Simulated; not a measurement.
# Al2Tl4La4, PBEsol: a self-consistent calculation at fixed positions

Program: an electronic-structure code (development build), plane waves with its own PAW datasets. The cell is a known structure type with other elements put in, then strained and with its atoms displaced. It was generated, and needn't be a real material.

## Input

Lengths are in Å, energies in eV and positions fractional. Keys for the starting density, mixing and convergence are left out.

```yaml
crystal:
  lattice:
    - [0.047438, 6.212972, -0.037453]
    - [5.313139, -3.064229, 0.047787]
    - [2.038779, 0.065993, -8.30746]
  atoms:
    - { symbol: Al, position: [0.160141, 0.033863, 0.295459] }
    - { symbol: Al, position: [0.839416, 0.023454, 0.772561] }
    - { symbol: Tl, position: [0.255828, 0.273326, 0.516318] }
    - { symbol: Tl, position: [0.930268, 0.680775, 0.030786] }
    - { symbol: Tl, position: [0.737663, 0.746461, 0.438938] }
    - { symbol: Tl, position: [0.044349, 0.263036, 0.004541] }
    - { symbol: La, position: [0.503048, 0.703027, 0.135515] }
    - { symbol: La, position: [0.751485, 0.279083, 0.342828] }
    - { symbol: La, position: [0.5341, 0.284507, 0.838274] }
    - { symbol: La, position: [0.23104, 0.691446, 0.603095] }
kpoints:
  mp_grid: { grid: [4, 4, 2], shift: [0.5, 0.5, 0.5] }
magnetization:
  spin_polarized: false
scf:
  occupations: { method: fermi_dirac, width: 0.0475 }
  lower_state_search: "off"
hamiltonian:
  pseudopotentials: { kind: paw }
  xc: pbesol
basis:
  ecutwfc: 420
```

## Result

- Free energy: -70878.0880 eV per cell, -7087.8088 eV per atom (its zero depends on the PAW datasets)
- Energy extrapolated to zero smearing: -70878.0535 eV per cell
- Valence electrons: 102
- k-points at the start of the run: 16
- Spin: not polarised

Electrons near each atom are the smooth valence density's integral over a sphere (radii in Å: Al 1.40, Tl 1.40, La 1.40). The spheres may overlap, only waves up to 11 Å⁻¹ are summed, and the values aren't ionic charges.

| Atom | Electrons |
|---|---|
| Al 1 | 2.19 |
| Al 2 | 1.93 |
| Tl 3 | 11.62 |
| Tl 4 | 11.51 |
| Tl 5 | 11.62 |
| Tl 6 | 11.50 |
| La 7 | 8.29 |
| La 8 | 8.27 |
| La 9 | 8.19 |
| La 10 | 8.24 |

Long-wave Fourier components of the smooth valence density, as its integral over the cell times exp(-iG·r), in electrons:

| h k l | d, Å | Re | Im |
|---|---|---|---|
| 0 0 1 | 8.318 | -1.20 | -7.07 |
| 1 0 0 | 5.359 | 6.03 | 3.40 |
| 1 -1 0 | 5.302 | 12.3 | 2.15 |
| 0 1 0 | 5.190 | -11.3 | -2.00 |
| 0 1 1 | 4.951 | 4.40 | -0.39 |
| 1 0 1 | 4.800 | 22.1 | 3.48 |
| 1 -1 -1 | 4.709 | -11.2 | 2.06 |
| 1 -1 1 | 4.266 | -2.02 | -3.92 |
| 1 0 -1 | 4.259 | -0.93 | 6.51 |
| 0 0 2 | 4.159 | 26.6 | 0.72 |
| 0 1 -1 | 4.004 | -9.18 | -1.48 |
| 0 1 2 | 3.692 | 7.90 | 5.93 |
| 1 0 2 | 3.516 | -0.22 | -8.26 |
| 1 -1 -2 | 3.460 | 6.30 | 0.82 |

This state isn't known to be the ground state.
